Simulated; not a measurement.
# Cd4P6Cl2, a composed functional: a self-consistent calculation at fixed positions

Program: an electronic-structure code (development build), plane waves with its own PAW datasets. The cell is a known structure type with other elements put in, at an estimated volume, with no exact symmetry. It was generated, and needn't be a real material.

## Input

Lengths are in Å, energies in eV and positions fractional. Keys for the starting density, mixing and convergence are left out.

```yaml
crystal:
  lattice:
    - [4.13160366, 4.64546356, -0.00562954]
    - [4.11439158, -4.63019526, 0.04375062]
    - [1.42918457, 0.04349611, -7.63173138]
  atoms:
    - { symbol: Cd, position: [0.147127, 0.839211, 0.014106] }
    - { symbol: Cd, position: [0.857055, 0.211153, 0.485939] }
    - { symbol: Cd, position: [0.645659, 0.37468, 0.897897] }
    - { symbol: Cd, position: [0.357354, 0.617144, 0.408433] }
    - { symbol: P, position: [0.172017, 0.103575, 0.694146] }
    - { symbol: P, position: [0.065628, 0.176883, 0.196518] }
    - { symbol: P, position: [0.018433, 0.464595, 0.950685] }
    - { symbol: P, position: [0.44659, 0.001215, 0.437515] }
    - { symbol: P, position: [0.40752, 0.303575, 0.210839] }
    - { symbol: P, position: [0.308719, 0.366727, 0.739492] }
    - { symbol: Cl, position: [0.60588, 0.884956, 0.998318] }
    - { symbol: Cl, position: [0.917102, 0.589283, 0.506242] }
kpoints:
  mp_grid: { grid: [3, 3, 3], shift: [0.0, 0.5, 0.0] }
magnetization:
  spin_polarized: false
scf:
  occupations: { method: fermi_dirac, width: 0.0736 }
  lower_state_search: "off"
hamiltonian:
  pseudopotentials: { kind: paw }
  xc: { exchange: r2scan, correlation: pbe }
basis:
  ecutwfc: 500
```

## Result

- Free energy: -39795.9925 eV per cell, -3316.3327 eV per atom (its zero depends on the PAW datasets)
- Energy extrapolated to zero smearing: -39795.9923 eV per cell
- Valence electrons: 124
- k-points at the start of the run: 14
- Spin: not polarised

Electrons near each atom are the smooth valence density's integral over a sphere (radii in Å: Cd 1.40, P 1.39, Cl 1.28). The spheres may overlap, only waves up to 11 Å⁻¹ are summed, and the values aren't ionic charges.

| Atom | Electrons |
|---|---|
| Cd 1 | 18.63 |
| Cd 2 | 18.75 |
| Cd 3 | 18.74 |
| Cd 4 | 18.71 |
| P 5 | 4.92 |
| P 6 | 4.54 |
| P 7 | 4.45 |
| P 8 | 4.30 |
| P 9 | 4.54 |
| P 10 | 5.03 |
| Cl 11 | 6.19 |
| Cl 12 | 6.29 |

Long-wave Fourier components of the smooth valence density, as its integral over the cell times exp(-iG·r), in electrons:

| h k l | d, Å | Re | Im |
|---|---|---|---|
| 0 0 1 | 7.638 | 0.13 | -2.14 |
| 1 0 0 | 6.111 | 1.22 | -5.89 |
| 0 1 0 | 6.101 | -11.4 | -8.96 |
| 1 0 1 | 5.142 | -15.6 | -2.79 |
| 0 1 1 | 5.096 | 19.6 | 6.67 |
| 1 -1 0 | 4.638 | -17.6 | -1.69 |
| 0 1 -1 | 4.495 | -3.65 | 14.1 |
| 1 0 -1 | 4.472 | 9.55 | -3.17 |
| 1 1 0 | 4.056 | 43.8 | -6.27 |
| 1 -1 1 | 3.983 | 21.8 | -39.8 |
| 1 -1 -1 | 3.945 | -12.6 | -42.8 |
| 1 1 1 | 3.883 | 2.65 | 1.71 |
| 0 0 2 | 3.819 | 45.0 | 26.9 |
| 1 0 2 | 3.468 | 5.29 | -10.5 |

This state isn't known to be the ground state.
